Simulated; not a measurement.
# PBr6, r2SCAN: a self-consistent calculation at fixed positions

Program: an electronic-structure code (development build), plane waves with its own PAW datasets. The system is an isolated atom, molecule or cluster in a periodic box.

## Input

Lengths are in Å, energies in eV and positions fractional. Keys for the starting density, mixing and convergence are left out.

```yaml
crystal:
  lattice:
    - [15.237783, 0.0, 0.0]
    - [0.0, 15.60404, 0.0]
    - [0.0, 0.0, 16.170808]
  atoms:
    - { symbol: P, position: [0.494143795, 0.498348825, 0.493611402] }
    - { symbol: Br, position: [0.589595279, 0.37945665, 0.491299715] }
    - { symbol: Br, position: [0.611422703, 0.578089543, 0.559498964] }
    - { symbol: Br, position: [0.40890807, 0.62054335, 0.494300561] }
    - { symbol: Br, position: [0.388577297, 0.421868103, 0.435375909] }
    - { symbol: Br, position: [0.447253374, 0.458269432, 0.633842868] }
    - { symbol: Br, position: [0.55415479, 0.535278072, 0.366157132] }
kpoints:
  mp_grid: { grid: [1, 1, 1], shift: [0.0, 0.0, 0.0] }
magnetization:
  spin_polarized: false
scf:
  occupations: { method: fermi_dirac }
  lower_state_search: "off"
hamiltonian:
  pseudopotentials: { kind: paw }
  xc: r2scan
basis:
  ecutwfc: 500
```

## Result

- Free energy: -17516.4097 eV per cell, -2502.3442 eV per atom (its zero depends on the PAW datasets)
- Energy extrapolated to zero smearing: -17516.2742 eV per cell
- Valence electrons: 47
- k-points at the start of the run: 1
- Spin: not polarised

Electrons near each atom are the smooth valence density's integral over a sphere (radii in Å: P 1.39, Br 1.40). The spheres may overlap, only waves up to 11 Å⁻¹ are summed, and the values aren't ionic charges.

| Atom | Electrons |
|---|---|
| P 1 | 4.88 |
| Br 2 | 6.03 |
| Br 3 | 5.99 |
| Br 4 | 6.06 |
| Br 5 | 6.13 |
| Br 6 | 5.97 |
| Br 7 | 6.05 |

Long-wave Fourier components of the smooth valence density, as its integral over the cell times exp(-iG·r), in electrons:

| h k l | d, Å | Re | Im |
|---|---|---|---|
| 0 0 1 | 16.171 | -39.9 | -0.96 |
| 0 1 0 | 15.604 | -39.7 | -0.31 |
| 1 0 0 | 15.238 | -39.2 | -0.15 |
| 0 1 1 | 11.229 | 33.2 | 0.97 |
| 0 1 -1 | 11.229 | 33.4 | -0.63 |
| 1 0 1 | 11.090 | 33.2 | 0.90 |
| 1 0 -1 | 11.090 | 33.0 | -0.68 |
| 1 1 0 | 10.902 | 33.2 | 0.43 |
| 1 -1 0 | 10.902 | 33.5 | -0.20 |
| 1 1 1 | 9.040 | -28.8 | -1.16 |
| 1 1 -1 | 9.040 | -27.5 | 0.59 |
| 1 -1 1 | 9.040 | -27.3 | -0.34 |
| 1 -1 -1 | 9.040 | -27.3 | 0.55 |
| 0 0 2 | 8.085 | 23.8 | 1.67 |

This state isn't known to be the ground state.
